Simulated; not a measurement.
# Br6C2H2, PBEsol: a self-consistent calculation at fixed positions

Program: an electronic-structure code (development build), plane waves with its own PAW datasets. The cell is strained, with displaced atoms. It was generated, and needn't be a real material.

## Input

Lengths are in Å, energies in eV and positions fractional. Keys for the starting density, mixing and convergence are left out.

```yaml
crystal:
  lattice:
    - [3.192624, 5.580915, -0.084016]
    - [-3.12403, 5.541312, -0.064963]
    - [-0.021952, -0.099101, 7.613943]
  atoms:
    - { symbol: Br, position: [0.700229, 0.922572, 0.002156], spin: 0.1 }
    - { symbol: Br, position: [0.074584, 0.641286, 0.513007], spin: 0.1 }
    - { symbol: Br, position: [0.363468, 0.698056, 0.990136], spin: 0.1 }
    - { symbol: Br, position: [0.305194, 0.067364, 0.504268], spin: 0.1 }
    - { symbol: Br, position: [0.966311, 0.348903, 0.012], spin: 0.1 }
    - { symbol: Br, position: [0.628299, 0.31486, 0.509687], spin: 0.1 }
    - { symbol: C, position: [0.67352, 0.654511, 0.075113], spin: 0.1 }
    - { symbol: C, position: [0.337372, 0.334717, 0.590002], spin: 0.1 }
    - { symbol: H, position: [0.654077, 0.66111, 0.234838], spin: 0.1 }
    - { symbol: H, position: [0.333009, 0.340776, 0.727113], spin: 0.1 }
kpoints:
  mp_grid: { grid: [3, 4, 3], shift: [0.0, 0.5, 0.0] }
magnetization:
  spin_polarized: true
scf:
  occupations: { method: fermi_dirac, width: 0.0904 }
hamiltonian:
  pseudopotentials: { kind: paw }
  xc: pbesol
basis:
  ecutwfc: 420
total_charge: 1.0
```

## Result

- Free energy: -16942.7710 eV per cell, -1694.2771 eV per atom (its zero depends on the PAW datasets)
- Energy extrapolated to zero smearing: -16942.6575 eV per cell
- Valence electrons: 51
- k-points at the start of the run: 18
- Spin: collinear, with every site's spin moment under 0.01 μB

Electrons near each atom are the smooth valence density's integral over a sphere (radii in Å: Br 1.40, C 1.06, H 0.66). The spheres may overlap, only waves up to 11 Å⁻¹ are summed, and the values aren't ionic charges.

| Atom | Electrons |
|---|---|
| Br 1 | 6.11 |
| Br 2 | 6.11 |
| Br 3 | 6.04 |
| Br 4 | 6.09 |
| Br 5 | 6.04 |
| Br 6 | 6.08 |
| C 7 | 3.90 |
| C 8 | 4.13 |
| H 9 | 0.70 |
| H 10 | 0.92 |

Long-wave Fourier components of the smooth valence density, as its integral over the cell times exp(-iG·r), in electrons:

| h k l | d, Å | Re | Im |
|---|---|---|---|
| 0 0 1 | 7.612 | 0.13 | 1.15 |
| 1 1 0 | 5.559 | -4.67 | 0.04 |
| 1 0 0 | 5.521 | -4.77 | -1.36 |
| 0 1 0 | 5.463 | -5.11 | 0.13 |
| 1 1 -1 | 4.547 | 3.40 | -10.8 |
| 1 0 -1 | 4.508 | -3.36 | 10.2 |
| 0 1 -1 | 4.455 | -2.94 | 10.0 |
| 1 1 1 | 4.434 | -5.36 | -9.79 |
| 1 0 1 | 4.431 | 4.99 | 8.97 |
| 0 1 1 | 4.421 | 3.38 | 9.52 |
| 0 0 2 | 3.806 | 24.3 | -6.77 |
| 2 1 0 | 3.214 | -2.30 | -0.21 |
| 1 1 -2 | 3.180 | -1.66 | -2.66 |
| 1 2 0 | 3.179 | -3.48 | 0.09 |

This state isn't known to be the ground state.
